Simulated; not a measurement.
# Cu2O4K2, PBE: a self-consistent calculation at fixed positions

Program: an electronic-structure code (development build), plane waves with its own PAW datasets. The cell is a known structure type with other elements put in, at an estimated volume. It was generated, and needn't be a real material.

## Input

Lengths are in Å, energies in eV and positions fractional. Keys for the starting density, mixing and convergence are left out.

```yaml
crystal:
  lattice:
    - [5.054465, 0.0, 0.0]
    - [2.527232, -5.901717, 0.0]
    - [0.0, 0.0, -5.257805]
  atoms:
    - { symbol: Cu, position: [0.0, 0.0, 0.75] }
    - { symbol: Cu, position: [0.0, 0.0, 0.25] }
    - { symbol: O, position: [0.103, 0.794, 0.0] }
    - { symbol: O, position: [0.897, 0.206, 0.5] }
    - { symbol: O, position: [0.897, 0.206, 0.0] }
    - { symbol: O, position: [0.103, 0.794, 0.5] }
    - { symbol: K, position: [0.319, 0.362, 0.75] }
    - { symbol: K, position: [0.681, 0.638, 0.25] }
kpoints:
  mp_grid: { grid: [4, 3, 4], shift: [0.0, 0.5, 0.5] }
magnetization:
  spin_polarized: false
scf:
  occupations: { method: cold, width: 0.0858 }
  lower_state_search: "off"
hamiltonian:
  pseudopotentials: { kind: paw }
  xc: pbe
basis:
  ecutwfc: 420
```

## Result

- Free energy: -18593.5870 eV per cell, -2324.1984 eV per atom (its zero depends on the PAW datasets)
- Energy extrapolated to zero smearing: -18593.5870 eV per cell
- Valence electrons: 80
- k-points at the start of the run: 14
- Spin: not polarised

Electrons near each atom are the smooth valence density's integral over a sphere (radii in Å: Cu 1.40, O 0.95, K 1.40). The spheres may overlap, only waves up to 11 Å⁻¹ are summed, and the values aren't ionic charges.

| Atom | Electrons |
|---|---|
| Cu 1 | 20.33 |
| Cu 2 | 20.33 |
| O 3 | 5.66 |
| O 4 | 5.66 |
| O 5 | 5.66 |
| O 6 | 5.66 |
| K 7 | 7.81 |
| K 8 | 7.81 |

Long-wave Fourier components of the smooth valence density, as its integral over the cell times exp(-iG·r), in electrons:

| h k l | d, Å | Re | Im |
|---|---|---|---|
| 0 1 0 | 5.902 | 31.4 | 0.00 |
| 1 1 0 | 4.646 | 44.9 | 0.00 |
| 1 0 0 | 4.646 | 44.9 | 0.00 |
| 0 1 1 | 3.926 | 9.44 | 0.00 |
| 0 1 -1 | 3.926 | -9.44 | 0.00 |
| 1 1 1 | 3.482 | -10.4 | 0.00 |
| 1 1 -1 | 3.482 | 10.4 | 0.00 |
| 1 0 1 | 3.482 | 10.4 | 0.00 |
| 1 0 -1 | 3.482 | -10.4 | 0.00 |
| 1 2 0 | 3.105 | 32.4 | 0.00 |
| 1 -1 0 | 3.105 | 32.4 | 0.00 |
| 0 2 0 | 2.951 | 11.6 | 0.00 |
| 1 2 1 | 2.673 | 2.43 | 0.00 |
| 1 2 -1 | 2.673 | -2.43 | 0.00 |

This state isn't known to be the ground state.
